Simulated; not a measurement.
# InNSc3, a composed functional: a self-consistent calculation at fixed positions

Program: an electronic-structure code (development build), plane waves with its own PAW datasets. The cell matches entry 1533894 of the Crystallography Open Database, at 0.999 times its volume per atom.

## Input

Lengths are in Å, energies in eV and positions fractional. Keys for the starting density, mixing and convergence are left out.

```yaml
crystal:
  lattice:
    - [4.446195, 0.0, 0.0]
    - [0.0, 4.446195, 0.0]
    - [0.0, 0.0, 4.446195]
  atoms:
    - { symbol: In, position: [0.0, 0.0, 0.0] }
    - { symbol: "N", position: [0.5, 0.5, 0.5] }
    - { symbol: Sc, position: [0.5, 0.5, 0.0] }
    - { symbol: Sc, position: [0.0, 0.5, 0.5] }
    - { symbol: Sc, position: [0.5, 0.0, 0.5] }
kpoints:
  mp_grid: { grid: [3, 3, 3], shift: [0, 0, 0] }
magnetization:
  spin_polarized: false
scf:
  occupations: { method: gaussian, width: 0.0226 }
hamiltonian:
  pseudopotentials: { kind: paw }
  xc: { preset: r2scan0, exx: 0.208 }
basis:
  ecutwfc: 500
```

## Result

The hybrid ran on the mesh above. Its free energy and density were then corrected to a 4×4×4 mesh, by adding the change that an r2SCAN run showed between the two meshes.

- Free energy: -12422.5787 eV per cell, -2484.5157 eV per atom (its zero depends on the PAW datasets)
- Valence electrons: 51
- k-points at the start of the run: 4
- Spin: not polarised

Electrons near each atom are the smooth valence density's integral over a sphere (radii in Å: In 1.40, N 1.02, Sc 1.40). The spheres may overlap, only waves up to 11 Å⁻¹ are summed, and the values aren't ionic charges.

| Atom | Electrons |
|---|---|
| In 1 | 11.68 |
| N 2 | 4.99 |
| Sc 3 | 9.64 |
| Sc 4 | 9.64 |
| Sc 5 | 9.64 |

Long-wave Fourier components of the smooth valence density, as its integral over the cell times exp(-iG·r), in electrons:

| h k l | d, Å | Re | Im |
|---|---|---|---|
| 0 0 1 | 4.446 | -2.46 | 0.00 |
| 0 1 0 | 4.446 | -2.46 | 0.00 |
| 1 0 0 | 4.446 | -2.46 | 0.00 |
| 0 1 1 | 3.144 | 5.02 | 0.00 |
| 0 1 -1 | 3.144 | 5.02 | 0.00 |
| 1 0 1 | 3.144 | 5.02 | 0.00 |
| 1 0 -1 | 3.144 | 5.02 | 0.00 |
| 1 1 0 | 3.144 | 5.02 | 0.00 |
| 1 -1 0 | 3.144 | 5.02 | 0.00 |
| 1 1 1 | 2.567 | 19.7 | 0.00 |
| 1 1 -1 | 2.567 | 19.7 | 0.00 |
| 1 -1 1 | 2.567 | 19.7 | 0.00 |
| 1 -1 -1 | 2.567 | 19.7 | 0.00 |
| 0 0 2 | 2.223 | 21.9 | 0.00 |

This state isn't known to be the ground state.
